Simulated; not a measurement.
# Ge2BaH2, PBE: a self-consistent calculation at fixed positions

Program: an electronic-structure code (development build), plane waves with its own PAW datasets. The cell is a known structure type with other elements put in, then strained and with its atoms displaced. It was generated, and needn't be a real material.

## Input

Lengths are in Å, energies in eV and positions fractional. Keys for the starting density, mixing and convergence are left out.

```yaml
crystal:
  lattice:
    - [0.042457, 4.003113, -0.06222]
    - [3.820213, 0.042457, 0.034123]
    - [1.87649, 2.122792, -6.328343]
  atoms:
    - { symbol: Ge, position: [0.343005, 0.331248, 0.272179] }
    - { symbol: Ge, position: [0.567421, 0.675888, 0.721543] }
    - { symbol: Ba, position: [0.997063, 0.973003, 0.020749] }
    - { symbol: H, position: [0.725684, 0.182285, 0.532509] }
    - { symbol: H, position: [0.192717, 0.761559, 0.522436] }
kpoints:
  mp_grid: { grid: [5, 5, 3], shift: [0.0, 0.5, 0.0] }
magnetization:
  spin_polarized: false
scf:
  occupations: { method: fermi_dirac }
  lower_state_search: "off"
hamiltonian:
  pseudopotentials: { kind: paw }
  xc: pbe
basis:
  ecutwfc: 420
```

## Result

- Free energy: -14568.4743 eV per cell, -2913.6949 eV per atom (its zero depends on the PAW datasets)
- Energy extrapolated to zero smearing: -14568.4298 eV per cell
- Valence electrons: 40
- k-points at the start of the run: 38
- Spin: not polarised

Electrons near each atom are the smooth valence density's integral over a sphere (radii in Å: Ge 1.40, Ba 1.40, H 0.66). The spheres may overlap, only waves up to 11 Å⁻¹ are summed, and the values aren't ionic charges.

| Atom | Electrons |
|---|---|
| Ge 1 | 12.61 |
| Ge 2 | 12.62 |
| Ba 3 | 7.49 |
| H 4 | 0.52 |
| H 5 | 0.50 |

Long-wave Fourier components of the smooth valence density, as its integral over the cell times exp(-iG·r), in electrons:

| h k l | d, Å | Re | Im |
|---|---|---|---|
| 0 0 1 | 6.311 | 1.68 | -0.79 |
| 1 0 1 | 3.849 | -6.10 | -3.94 |
| 1 0 0 | 3.780 | -10.9 | -4.46 |
| 0 1 0 | 3.674 | -5.08 | 1.07 |
| 0 1 1 | 3.637 | -12.7 | 0.23 |
| 0 0 2 | 3.156 | -13.9 | -2.20 |
| 1 0 2 | 2.946 | 20.1 | 4.75 |
| 1 0 -1 | 2.854 | 16.6 | 4.07 |
| 0 1 -1 | 2.854 | 20.3 | 0.06 |
| 0 1 2 | 2.803 | 16.4 | -0.08 |
| 1 1 1 | 2.794 | 19.4 | 4.91 |
| 1 -1 0 | 2.732 | 17.7 | 4.58 |
| 1 1 2 | 2.563 | 1.89 | -0.53 |
| 1 1 0 | 2.546 | -0.20 | -0.04 |

This state isn't known to be the ground state.
